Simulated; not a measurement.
# InO2Ag, BLYP: a self-consistent calculation at fixed positions

Program: an electronic-structure code (development build), plane waves with its own PAW datasets. The cell is a known structure type with other elements put in, then strained and with its atoms displaced. It was generated, and needn't be a real material.

## Input

Lengths are in Å, energies in eV and positions fractional. Keys for the starting density, mixing and convergence are left out.

```yaml
crystal:
  lattice:
    - [3.411199, -0.00841, 0.002983]
    - [-1.712883, 2.965895, -0.002651]
    - [0.010107, -1.976815, 5.99447]
  atoms:
    - { symbol: In, position: [0.511765, 0.004328, 0.510774] }
    - { symbol: O, position: [0.097808, 0.234411, 0.313035] }
    - { symbol: O, position: [0.899217, 0.807338, 0.674362] }
    - { symbol: Ag, position: [0.004415, 0.000982, 0.992463] }
kpoints:
  mp_grid: { grid: [6, 6, 3], shift: [0.0, 0.0, 0.0] }
magnetization:
  spin_polarized: false
scf:
  occupations: { method: tetrahedron }
  lower_state_search: "off"
hamiltonian:
  pseudopotentials: { kind: paw }
  xc: blyp
basis:
  ecutwfc: 420
```

## Result

- Free energy: -14357.0153 eV per cell, -3589.2538 eV per atom (its zero depends on the PAW datasets)
- Valence electrons: 44
- k-points at the start of the run: 56
- Spin: not polarised

Electrons near each atom are the smooth valence density's integral over a sphere (radii in Å: In 1.40, O 0.95, Ag 1.40). The spheres may overlap, only waves up to 11 Å⁻¹ are summed, and the values aren't ionic charges.

| Atom | Electrons |
|---|---|
| In 1 | 11.48 |
| O 2 | 5.68 |
| O 3 | 5.74 |
| Ag 4 | 18.48 |

Long-wave Fourier components of the smooth valence density, as the integral over the cell of the density times exp(-iG·r), in electrons:

| h k l | d, Å | Re | Im |
|---|---|---|---|
| 0 0 1 | 5.994 | 1.29 | 1.31 |
| 0 0 2 | 2.997 | 14.4 | -0.23 |
| 0 1 -1 | 2.923 | 11.8 | -2.15 |
| 1 -1 0 | 2.922 | 11.6 | 0.99 |
| 1 0 0 | 2.911 | 12.2 | 0.28 |
| 1 -1 1 | 2.815 | 21.4 | -0.05 |
| 0 1 0 | 2.812 | 21.0 | -0.52 |
| 1 0 -1 | 2.802 | 20.6 | -1.00 |
| 0 1 -2 | 2.474 | 10.2 | 1.04 |
| 1 -1 -1 | 2.471 | 9.92 | -1.33 |
| 1 0 1 | 2.467 | 10.2 | -0.99 |
| 1 -1 2 | 2.289 | -2.70 | 0.24 |
| 0 1 1 | 2.285 | -2.81 | 1.62 |
| 1 0 -2 | 2.279 | -2.84 | -1.10 |

This state isn't known to be the ground state.
